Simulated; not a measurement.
# Li2CuO2, a composed functional: a self-consistent calculation at fixed positions

Program: an electronic-structure code (development build), plane waves with its own PAW datasets. The cell is strained, with displaced atoms. It was generated, and needn't be a real material.

## Input

Lengths are in Å, energies in eV and positions fractional. Keys for the starting density, mixing and convergence are left out.

```yaml
crystal:
  lattice:
    - [0.120601, 2.872188, -0.00794]
    - [3.545919, 0.154091, -0.005312]
    - [1.840075, 1.526155, -4.743577]
  atoms:
    - { symbol: Li, position: [0.331077, 0.781597, 0.409799] }
    - { symbol: Li, position: [0.662641, 0.254092, 0.559639] }
    - { symbol: Cu, position: [0.99306, 0.483939, 0.024068], spin: 1.0 }
    - { symbol: O, position: [0.317335, 0.37071, 0.29314] }
    - { symbol: O, position: [0.624061, 0.631153, 0.710991] }
kpoints:
  mp_grid: { grid: [7, 5, 4], shift: [0, 0, 0] }
magnetization:
  spin_polarized: true
scf:
  occupations: { method: fermi_dirac, width: 0.0583 }
hamiltonian:
  pseudopotentials: { kind: paw }
  xc:
    exchange: pbe
    correlation: pbe
    exx: { coeff: 0.434, omega: 0.302 }
basis:
  ecutwfc: 420
```

## Result

- Free energy: -8169.4684 eV per cell, -1633.8937 eV per atom (its zero depends on the PAW datasets)
- Energy extrapolated to zero smearing: -8169.4684 eV per cell
- Valence electrons: 37
- k-points at the start of the run: 71
- Spin: collinear
- Total spin moment of the cell: about 1.0 μB

Electrons near each atom are the smooth valence density's integral over a sphere (radii in Å: Li 1.40, Cu 1.40, O 0.95). The spheres may overlap, only waves up to 11 Å⁻¹ are summed, and the values aren't ionic charges. The spin moments are the program's own, from other spheres that don't overlap.

| Atom | Electrons | Spin moment, μB |
|---|---|---|
| Li 1 | 4.11 | 0.00 |
| Li 2 | 4.34 | 0.00 |
| Cu 3 | 18.89 | 0.78 |
| O 4 | 5.84 | 0.11 |
| O 5 | 5.75 | 0.12 |

Long-wave Fourier components of the smooth valence density, as its integral over the cell times exp(-iG·r), in electrons:

| h k l | d, Å | Re | Im |
|---|---|---|---|
| 0 0 1 | 4.737 | 9.45 | -2.81 |
| 0 1 1 | 3.316 | -18.7 | 0.84 |
| 0 1 0 | 3.310 | -21.3 | -1.52 |
| 1 0 1 | 2.746 | 8.43 | -2.43 |
| 1 0 0 | 2.738 | 7.12 | -0.36 |
| 0 0 2 | 2.368 | 7.63 | -3.28 |
| 0 1 2 | 2.358 | -7.82 | 2.16 |
| 0 1 -1 | 2.352 | -7.44 | -2.79 |
| 1 1 1 | 2.325 | -8.67 | 1.29 |
| 1 -1 0 | 2.138 | -8.35 | 1.56 |
| 1 0 2 | 2.127 | 18.7 | -1.85 |
| 1 0 -1 | 2.116 | 20.4 | 3.32 |
| 1 1 2 | 2.092 | -10.7 | 1.82 |
| 1 1 0 | 2.082 | -10.4 | -2.15 |

This state isn't known to be the ground state.
